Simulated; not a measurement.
# SeS7Cu4Sc4, r2SCAN: a self-consistent calculation at fixed positions

Program: an electronic-structure code (development build), plane waves with its own PAW datasets. The cell is a crystal's, with a point defect. It was generated, and needn't be a real material.

## Input

Lengths are in Å, energies in eV and positions fractional. Keys for the starting density, mixing and convergence are left out.

```yaml
crystal:
  lattice:
    - [1.817259, 3.193768, -6.062033]
    - [-3.696117, 6.405725, -0.009213]
    - [1.861905, 3.202168, 6.080154]
  atoms:
    - { symbol: Se, position: [0.281919, 0.154163, 0.061274] }
    - { symbol: S, position: [0.277554, 0.665886, 0.060004] }
    - { symbol: S, position: [0.768203, 0.1729, 0.553441] }
    - { symbol: S, position: [0.781377, 0.651633, 0.562579] }
    - { symbol: S, position: [0.208695, 0.326638, 0.458508] }
    - { symbol: S, position: [0.213003, 0.833329, 0.46503] }
    - { symbol: S, position: [0.708166, 0.34212, 0.94989] }
    - { symbol: S, position: [0.707263, 0.833098, 0.974448] }
    - { symbol: Cu, position: [0.451048, 0.167884, 0.872266], spin: 1.0 }
    - { symbol: Cu, position: [0.463651, 0.652294, 0.871771], spin: 1.0 }
    - { symbol: Cu, position: [0.955736, 0.177006, 0.373657], spin: 1.0 }
    - { symbol: Cu, position: [0.953786, 0.660538, 0.366081], spin: 1.0 }
    - { symbol: Sc, position: [0.994957, 0.000989, 0.001586] }
    - { symbol: Sc, position: [0.009282, 0.494486, 0.003187] }
    - { symbol: Sc, position: [0.507515, 0.001881, 0.499781] }
    - { symbol: Sc, position: [0.487259, 0.506084, 0.489461] }
kpoints:
  mp_grid: { grid: [3, 3, 3], shift: [0.5, 0.0, 0.5] }
magnetization:
  spin_polarized: true
scf:
  occupations: { method: fermi_dirac }
hamiltonian:
  pseudopotentials: { kind: paw }
  xc: r2scan
basis:
  ecutwfc: 500
```

## Result

- Free energy: -46928.9133 eV per cell, -2933.0571 eV per atom (its zero depends on the PAW datasets)
- Energy extrapolated to zero smearing: -46928.9124 eV per cell
- Valence electrons: 178
- k-points at the start of the run: 14
- Spin: collinear, with every site's spin moment under 0.01 μB

Electrons near each atom are the smooth valence density's integral over a sphere (radii in Å: Se 1.40, S 1.32, Cu 1.40, Sc 1.40). The spheres may overlap, only waves up to 11 Å⁻¹ are summed, and the values aren't ionic charges.

| Atom | Electrons |
|---|---|
| Se 1 | 15.54 |
| S 2 | 5.57 |
| S 3 | 5.58 |
| S 4 | 5.55 |
| S 5 | 5.61 |
| S 6 | 5.56 |
| S 7 | 5.62 |
| S 8 | 5.58 |
| Cu 9 | 18.83 |
| Cu 10 | 18.78 |
| Cu 11 | 18.71 |
| Cu 12 | 18.77 |
| Sc 13 | 9.64 |
| Sc 14 | 9.66 |
| Sc 15 | 9.64 |
| Sc 16 | 9.67 |

Long-wave Fourier components of the smooth valence density, as its integral over the cell times exp(-iG·r), in electrons:

| h k l | d, Å | Re | Im |
|---|---|---|---|
| 0 1 0 | 6.398 | 2.00 | -9.89 |
| 1 0 -1 | 6.071 | -18.4 | 26.4 |
| 0 0 1 | 5.667 | 8.98 | -4.91 |
| 0 1 1 | 5.665 | 3.04 | -8.20 |
| 1 1 0 | 5.659 | -9.82 | -4.56 |
| 1 0 0 | 5.633 | -2.46 | -9.16 |
| 1 1 -1 | 4.416 | -5.61 | -6.91 |
| 1 -1 -1 | 4.391 | 10.5 | -7.23 |
| 1 1 1 | 3.689 | -8.82 | 2.57 |
| 1 2 0 | 3.540 | -10.5 | 6.53 |
| 0 1 -1 | 3.536 | 6.63 | -4.46 |
| 0 2 1 | 3.535 | -2.56 | -4.66 |
| 1 -1 0 | 3.521 | 6.69 | -5.68 |
| 1 0 -2 | 3.429 | 4.14 | -6.36 |

This state isn't known to be the ground state.
